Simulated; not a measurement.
# PdCrS2, HSE06: a self-consistent calculation at fixed positions

Program: an electronic-structure code (development build), plane waves with its own PAW datasets. The cell is a known structure type with other elements put in, then strained and with its atoms displaced. It was generated, and needn't be a real material.

## Input

Lengths are in Å, energies in eV and positions fractional. Keys for the starting density, mixing and convergence are left out.

```yaml
crystal:
  lattice:
    - [1.703807, 2.930366, -0.011651]
    - [-1.681671, 2.917586, -0.033318]
    - [-1.646785, 0.91762, 6.565223]
  atoms:
    - { symbol: Pd, position: [0.163203, 0.663081, 0.478929], spin: 1.0 }
    - { symbol: Cr, position: [0.044536, 0.023467, 0.002335], spin: -3.0 }
    - { symbol: S, position: [0.218264, 0.51836, 0.797514] }
    - { symbol: S, position: [0.687773, 0.534058, 0.20652] }
kpoints:
  mp_grid: { grid: [4, 4, 2], shift: [0, 0, 0] }
magnetization:
  spin_polarized: true
scf:
  occupations: { method: fermi_dirac }
hamiltonian:
  pseudopotentials: { kind: paw }
  xc: hse06
basis:
  ecutwfc: 420
```

## Result

The hybrid ran on the mesh above. Its free energy and density were then corrected to a 6×6×3 mesh, by adding the change that a PBE run showed between the two meshes.

- Free energy: -12158.6858 eV per cell, -3039.6714 eV per atom (its zero depends on the PAW datasets)
- Valence electrons: 44
- k-points at the start of the run: 20
- Spin: collinear
- Total spin moment of the cell: about -2.0 μB

Electrons near each atom are the smooth valence density's integral over a sphere (radii in Å: Pd 1.40, Cr 1.40, S 1.32). The spheres may overlap, only waves up to 11 Å⁻¹ are summed, and the values aren't ionic charges. The spin moments are the program's own, from other spheres that don't overlap.

| Atom | Electrons | Spin moment, μB |
|---|---|---|
| Pd 1 | 17.38 | 0.47 |
| Cr 2 | 13.71 | -2.55 |
| S 3 | 5.77 | 0.17 |
| S 4 | 5.58 | 0.14 |

Long-wave Fourier components of the smooth valence density, as its integral over the cell times exp(-iG·r), in electrons:

| h k l | d, Å | Re | Im |
|---|---|---|---|
| 0 0 1 | 6.583 | -0.67 | -2.33 |
| 0 0 2 | 3.291 | 16.9 | 3.06 |
| 1 0 0 | 2.909 | 14.2 | -12.4 |
| 1 1 0 | 2.899 | 13.7 | 6.25 |
| 0 1 1 | 2.881 | 14.9 | -10.0 |
| 1 0 -1 | 2.815 | -0.18 | 6.32 |
| 0 1 0 | 2.814 | -1.48 | 8.88 |
| 1 1 1 | 2.792 | -0.01 | -14.7 |
| 1 1 -1 | 2.533 | 5.38 | -11.1 |
| 1 0 1 | 2.530 | 4.89 | 6.34 |
| 0 1 2 | 2.493 | 3.88 | 4.82 |
| 0 1 -1 | 2.369 | 10.5 | -9.39 |
| 1 0 -2 | 2.354 | 8.74 | -11.3 |
| 1 1 2 | 2.333 | 7.11 | 5.30 |

This state isn't known to be the ground state. A hybrid can settle in a wrong state on a partly filled d or f shell, so these values are doubtful.
